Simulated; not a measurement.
# CrS2Li, r2SCAN +U: a self-consistent calculation at fixed positions

Program: an electronic-structure code (development build), plane waves with its own PAW datasets. The cell is strained, with displaced atoms. It was generated, and needn't be a real material.

## Input

Lengths are in Å, energies in eV and positions fractional. Keys for the starting density, mixing and convergence are left out.

```yaml
crystal:
  lattice:
    - [1.625262, 2.863343, 0.003775]
    - [-1.716753, 2.916165, -0.025028]
    - [0.050172, -0.021374, 5.946014]
  atoms:
    - { symbol: Cr, position: [0.98662, 0.922963, 0.012153] }
    - { symbol: S, position: [0.263416, 0.260062, 0.202249] }
    - { symbol: S, position: [0.697877, 0.577785, 0.741741] }
    - { symbol: Li, position: [0.968601, 0.999874, 0.502888] }
kpoints:
  mp_grid: { grid: [6, 6, 3], shift: [0.5, 0.5, 0.5] }
magnetization:
  spin_polarized: true
scf:
  occupations: { method: fermi_dirac }
hamiltonian:
  pseudopotentials: { kind: paw }
  xc: r2scan
  hubbard:
    projectors: all-electron-ortho-atomic
    sites: [{ species: Cr, l: d, u: 4.21, j: 0.93 }]
basis:
  ecutwfc: 500
```

## Result

- Free energy: -5401.9723 eV per cell, -1350.4931 eV per atom (its zero depends on the PAW datasets)
- Energy extrapolated to zero smearing: -5401.9722 eV per cell
- Valence electrons: 29
- k-points at the start of the run: 54
- Spin: collinear
- Total spin moment of the cell: about 3.0 μB

Electrons near each atom are the smooth valence density's integral over a sphere (radii in Å: Cr 1.40, S 1.32, Li 1.40). The spheres may overlap, only waves up to 11 Å⁻¹ are summed, and the values aren't ionic charges. The spin moments are the program's own, from other spheres that don't overlap.

| Atom | Electrons | Spin moment, μB |
|---|---|---|
| Cr 1 | 13.69 | 2.48 |
| S 2 | 5.77 | -0.02 |
| S 3 | 5.51 | 0.00 |
| Li 4 | 3.09 | 0.00 |

Eigenvalues of the Hubbard occupation matrices (spin up; spin down):

- Cr 1 3d: 0.42 0.44 0.98 0.99 0.99; 0.06 0.08 0.09 0.30 0.36

Long-wave Fourier components of the smooth valence density, as the integral over the cell of the density times exp(-iG·r), in electrons:

| h k l | d, Å | Re | Im |
|---|---|---|---|
| 0 0 1 | 5.945 | 11.0 | -0.61 |
| 0 0 2 | 2.973 | 6.17 | -3.31 |
| 0 1 0 | 2.932 | 7.55 | 2.87 |
| 1 1 0 | 2.889 | 6.55 | 3.13 |
| 1 0 0 | 2.853 | 9.80 | 0.96 |
| 0 1 -1 | 2.649 | 8.57 | 5.60 |
| 0 1 1 | 2.611 | 3.21 | 1.06 |
| 1 1 -1 | 2.605 | 2.21 | 3.30 |
| 1 1 1 | 2.591 | 7.37 | 5.45 |
| 1 0 1 | 2.583 | 2.92 | -1.42 |
| 1 0 -1 | 2.561 | 10.2 | 0.76 |
| 0 1 -2 | 2.107 | 8.63 | 4.49 |
| 1 1 -2 | 2.079 | 7.59 | 5.19 |
| 1 0 2 | 2.070 | 8.21 | -0.31 |

This state isn't known to be the ground state.
